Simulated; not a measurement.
# Cs2Pb6Co, PBEsol: a self-consistent calculation at fixed positions

Program: an electronic-structure code (development build), plane waves with its own PAW datasets. The cell is a known structure type with other elements put in, at an estimated volume. It was generated, and needn't be a real material.

## Input

Lengths are in Å, energies in eV and positions fractional. Keys for the starting density, mixing and convergence are left out.

```yaml
crystal:
  lattice:
    - [0.0, 5.337874, 5.337874]
    - [5.337874, 0.0, 5.337874]
    - [5.337874, 5.337874, 0.0]
  atoms:
    - { symbol: Cs, position: [0.25, 0.25, 0.25] }
    - { symbol: Cs, position: [0.75, 0.75, 0.75] }
    - { symbol: Pb, position: [0.805, 0.195, 0.195] }
    - { symbol: Pb, position: [0.195, 0.805, 0.195] }
    - { symbol: Pb, position: [0.195, 0.805, 0.805] }
    - { symbol: Pb, position: [0.805, 0.195, 0.805] }
    - { symbol: Pb, position: [0.195, 0.195, 0.805] }
    - { symbol: Pb, position: [0.805, 0.805, 0.195] }
    - { symbol: Co, position: [0.0, 0.0, 0.0] }
kpoints:
  mp_grid: { grid: [3, 3, 3], shift: [0.0, 0.0, 0.0] }
magnetization:
  spin_polarized: false
scf:
  occupations: { method: fermi_dirac }
  lower_state_search: "off"
hamiltonian:
  pseudopotentials: { kind: paw }
  xc: pbesol
basis:
  ecutwfc: 420
```

## Result

- Free energy: -86780.0770 eV per cell, -9642.2308 eV per atom (its zero depends on the PAW datasets)
- Energy extrapolated to zero smearing: -86779.9586 eV per cell
- Valence electrons: 119
- k-points at the start of the run: 4
- Spin: not polarised

Electrons near each atom are the smooth valence density's integral over a sphere (radii in Å: Cs 1.40, Pb 1.40, Co 1.39). The spheres may overlap, only waves up to 11 Å⁻¹ are summed, and the values aren't ionic charges.

| Atom | Electrons |
|---|---|
| Cs 1 | 6.71 |
| Cs 2 | 6.71 |
| Pb 3 | 12.52 |
| Pb 4 | 12.52 |
| Pb 5 | 12.52 |
| Pb 6 | 12.52 |
| Pb 7 | 12.52 |
| Pb 8 | 12.52 |
| Co 9 | 20.33 |

Long-wave Fourier components of the smooth valence density, as its integral over the cell times exp(-iG·r), in electrons:

| h k l | d, Å | Re | Im |
|---|---|---|---|
| 0 0 1 | 6.164 | 39.6 | 0.00 |
| 0 1 0 | 6.164 | 39.6 | 0.00 |
| 1 0 0 | 6.164 | 39.6 | 0.00 |
| 1 1 1 | 6.164 | 39.6 | 0.00 |
| 0 1 1 | 5.338 | 31.0 | 0.00 |
| 1 0 1 | 5.338 | 31.0 | 0.00 |
| 1 1 0 | 5.338 | 31.0 | 0.00 |
| 1 2 1 | 3.774 | 12.9 | 0.00 |
| 2 1 1 | 3.774 | 12.9 | 0.00 |
| 0 1 -1 | 3.774 | 12.9 | 0.00 |
| 1 0 -1 | 3.774 | 12.9 | 0.00 |
| 1 1 2 | 3.774 | 12.9 | 0.00 |
| 1 -1 0 | 3.774 | 12.9 | 0.00 |
| 0 1 2 | 3.219 | 10.4 | 0.00 |

This state isn't known to be the ground state.
